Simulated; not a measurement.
# Ba2PdO3, a composed functional: a self-consistent calculation at fixed positions

Program: an electronic-structure code (development build), plane waves with its own PAW datasets. The cell matches entry 1000071 of the Crystallography Open Database, at 0.967 times its volume per atom.

## Input

Lengths are in Å, energies in eV and positions fractional. Keys for the starting density, mixing and convergence are left out.

```yaml
crystal:
  lattice:
    - [-6.59300144, 2.01720629, 1.89666833]
    - [6.59300144, -2.01720629, 1.89666833]
    - [6.59300144, 2.01720629, -1.89666833]
  atoms:
    - { symbol: Ba, position: [0.0, 0.3539, 0.3539] }
    - { symbol: Ba, position: [0.0, 0.6461, 0.6461] }
    - { symbol: Pd, position: [0.0, 0.0, 0.0] }
    - { symbol: O, position: [0.5, 0.0, 0.5] }
    - { symbol: O, position: [0.0, 0.1519, 0.1519] }
    - { symbol: O, position: [0.0, 0.8481, 0.8481] }
kpoints:
  mp_grid: { grid: [6, 5, 5], shift: [0.0, 0.0, 0.0] }
magnetization:
  spin_polarized: false
scf:
  occupations: { method: tetrahedron }
  lower_state_search: "off"
hamiltonian:
  pseudopotentials: { kind: paw }
  xc: { exchange: { slater: 0.34, pbe: 0.66 }, correlation: lda }
total_charge: -2
basis:
  ecutwfc: 420
```

## Result

- Free energy: -20514.6960 eV per cell, -3419.1160 eV per atom (its zero depends on the PAW datasets)
- Valence electrons: 58
- k-points at the start of the run: 76
- Spin: not polarised

Electrons near each atom are the smooth valence density's integral over a sphere (radii in Å: Ba 1.40, Pd 1.40, O 0.95). The spheres may overlap, only waves up to 11 Å⁻¹ are summed, and the values aren't ionic charges.

| Atom | Electrons |
|---|---|
| Ba 1 | 7.67 |
| Ba 2 | 7.67 |
| Pd 3 | 18.03 |
| O 4 | 5.80 |
| O 5 | 5.73 |
| O 6 | 5.73 |

Long-wave Fourier components of the smooth valence density, as its integral over the cell times exp(-iG·r), in electrons:

| h k l | d, Å | Re | Im |
|---|---|---|---|
| 1 -1 -1 | 6.593 | 14.2 | 0.00 |
| 1 -1 0 | 3.858 | 8.42 | 0.00 |
| 0 0 1 | 3.858 | 8.43 | 0.00 |
| 0 1 0 | 3.646 | 18.3 | 0.00 |
| 1 0 -1 | 3.646 | 18.3 | 0.00 |
| 2 -2 -2 | 3.296 | 2.84 | 0.00 |
| 1 -1 -2 | 2.972 | 4.73 | 0.00 |
| 2 -2 -1 | 2.972 | 4.73 | 0.00 |
| 1 -2 -1 | 2.872 | 13.0 | 0.00 |
| 2 -1 -2 | 2.872 | 13.0 | 0.00 |
| 0 1 -1 | 2.764 | 21.0 | 0.00 |
| 1 0 0 | 2.764 | 21.0 | 0.00 |
| 0 1 1 | 2.549 | 2.02 | 0.00 |
| 1 0 -2 | 2.549 | 2.02 | 0.00 |

This state isn't known to be the ground state.
